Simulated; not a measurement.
# Ir4Hf4Si3Ge, PBE: a self-consistent calculation at fixed positions

Program: an electronic-structure code (development build), plane waves with its own PAW datasets. The cell is a crystal's, with a point defect. It was generated, and needn't be a real material.

## Input

Lengths are in Å, energies in eV and positions fractional. Keys for the starting density, mixing and convergence are left out.

```yaml
crystal:
  lattice:
    - [6.615708, 0.116534, 0.019589]
    - [0.072008, 4.036069, -0.109118]
    - [0.021669, -0.195342, 7.133696]
  atoms:
    - { symbol: Ir, position: [0.373486, 0.21773, 0.444063] }
    - { symbol: Ir, position: [0.179116, 0.782348, 0.963738] }
    - { symbol: Ir, position: [0.834317, 0.286069, 0.095576] }
    - { symbol: Ir, position: [0.661545, 0.747934, 0.615219] }
    - { symbol: Hf, position: [0.007287, 0.248746, 0.701491] }
    - { symbol: Hf, position: [0.451805, 0.825315, 0.188093] }
    - { symbol: Hf, position: [0.506644, 0.273256, 0.819385] }
    - { symbol: Hf, position: [0.035175, 0.722645, 0.358441] }
    - { symbol: Si, position: [0.218322, 0.245298, 0.133185] }
    - { symbol: Ge, position: [0.262349, 0.726889, 0.62453] }
    - { symbol: Si, position: [0.735513, 0.196471, 0.372349] }
    - { symbol: Si, position: [0.806172, 0.730663, 0.86547] }
kpoints:
  mp_grid: { grid: [3, 5, 3], shift: [0.0, 0.5, 0.5] }
magnetization:
  spin_polarized: false
scf:
  occupations: { method: fermi_dirac }
  lower_state_search: "off"
hamiltonian:
  pseudopotentials: { kind: paw }
  xc: pbe
basis:
  ecutwfc: 420
```

## Result

- Free energy: -116834.4090 eV per cell, -9736.2008 eV per atom (its zero depends on the PAW datasets)
- Energy extrapolated to zero smearing: -116834.3069 eV per cell
- Valence electrons: 198
- k-points at the start of the run: 23
- Spin: not polarised

Electrons near each atom are the smooth valence density's integral over a sphere (radii in Å: Ir 1.40, Hf 1.40, Si 1.40, Ge 1.40). The spheres may overlap, only waves up to 11 Å⁻¹ are summed, and the values aren't ionic charges.

| Atom | Electrons |
|---|---|
| Ir 1 | 16.46 |
| Ir 2 | 16.51 |
| Ir 3 | 16.27 |
| Ir 4 | 16.45 |
| Hf 5 | 24.16 |
| Hf 6 | 24.58 |
| Hf 7 | 24.11 |
| Hf 8 | 24.21 |
| Si 9 | 4.44 |
| Ge 10 | 13.78 |
| Si 11 | 4.14 |
| Si 12 | 4.50 |

Long-wave Fourier components of the smooth valence density, as its integral over the cell times exp(-iG·r), in electrons:

| h k l | d, Å | Re | Im |
|---|---|---|---|
| 0 0 1 | 7.126 | -8.48 | 10.2 |
| 1 0 0 | 6.612 | -3.47 | -20.6 |
| 1 0 1 | 4.865 | -14.3 | 5.51 |
| 1 0 -1 | 4.829 | -4.91 | 6.48 |
| 0 1 0 | 4.030 | 3.97 | 7.15 |
| 0 1 -1 | 3.593 | -31.9 | -1.79 |
| 0 0 2 | 3.563 | -21.6 | -9.75 |
| 1 1 0 | 3.497 | 9.54 | -3.81 |
| 0 1 1 | 3.428 | 37.2 | -18.7 |
| 1 -1 0 | 3.388 | -29.9 | -8.67 |
| 2 0 0 | 3.306 | 37.4 | 3.29 |
| 1 1 -1 | 3.195 | 22.5 | -16.7 |
| 1 0 2 | 3.146 | 16.8 | -1.47 |
| 1 0 -2 | 3.127 | -6.45 | -8.99 |

This state isn't known to be the ground state.
